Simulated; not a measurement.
# N2CZr2Sr2, a composed functional: a self-consistent calculation at fixed positions

Program: an electronic-structure code (development build), plane waves with its own PAW datasets. The cell is a known structure type with other elements put in, then strained and with its atoms displaced. It was generated, and needn't be a real material.

## Input

Lengths are in Å, energies in eV and positions fractional. Keys for the starting density, mixing and convergence are left out.

```yaml
crystal:
  lattice:
    - [-0.016928, 4.117598, -0.03398]
    - [4.622196, -2.077959, -0.076343]
    - [1.08753, 0.053474, -7.128025]
  atoms:
    - { symbol: "N", position: [0.122703, 0.237877, 0.560673] }
    - { symbol: "N", position: [0.881774, 0.768965, 0.440446] }
    - { symbol: C, position: [0.991221, 0.979272, 0.513248] }
    - { symbol: Zr, position: [0.363236, 0.742551, 0.856846] }
    - { symbol: Zr, position: [0.647835, 0.267501, 0.151268] }
    - { symbol: Sr, position: [0.303943, 0.632036, 0.277494] }
    - { symbol: Sr, position: [0.678759, 0.368666, 0.72281] }
kpoints:
  mp_grid: { grid: [5, 4, 3], shift: [0.0, 0.0, 0.5] }
magnetization:
  spin_polarized: false
scf:
  occupations: { method: fermi_dirac, width: 0.0441 }
  lower_state_search: "off"
hamiltonian:
  pseudopotentials: { kind: paw }
  xc: { exchange: r2scan, correlation: pbe }
basis:
  ecutwfc: 500
```

## Result

- Free energy: -16513.3549 eV per cell, -2359.0507 eV per atom (its zero depends on the PAW datasets)
- Energy extrapolated to zero smearing: -16513.3323 eV per cell
- Valence electrons: 58
- k-points at the start of the run: 31
- Spin: not polarised

Electrons near each atom are the smooth valence density's integral over a sphere (radii in Å: N 1.02, C 1.06, Zr 1.40, Sr 1.40). The spheres may overlap, only waves up to 11 Å⁻¹ are summed, and the values aren't ionic charges.

| Atom | Electrons |
|---|---|
| N 1 | 5.26 |
| N 2 | 5.50 |
| C 3 | 5.23 |
| Zr 4 | 10.07 |
| Zr 5 | 10.08 |
| Sr 6 | 8.36 |
| Sr 7 | 8.35 |

Long-wave Fourier components of the smooth valence density, as its integral over the cell times exp(-iG·r), in electrons:

| h k l | d, Å | Re | Im |
|---|---|---|---|
| 0 0 1 | 7.104 | -2.44 | 0.02 |
| 0 1 0 | 4.547 | -6.80 | 0.42 |
| 0 1 1 | 4.166 | -3.21 | 0.56 |
| 1 -1 0 | 3.766 | -7.03 | -0.41 |
| 1 0 0 | 3.735 | -5.14 | 0.14 |
| 0 1 -1 | 3.563 | -2.40 | -0.52 |
| 0 0 2 | 3.552 | -5.48 | -0.33 |
| 1 0 1 | 3.429 | -11.4 | -0.56 |
| 1 -1 -1 | 3.407 | -13.3 | -0.54 |
| 1 -1 1 | 3.253 | -12.1 | 1.26 |
| 1 0 -1 | 3.196 | -11.9 | 0.44 |
| 0 1 2 | 3.065 | -9.99 | 0.91 |
| 1 0 2 | 2.691 | 17.1 | -0.71 |
| 1 -1 -2 | 2.659 | 16.8 | 0.89 |

This state isn't known to be the ground state.
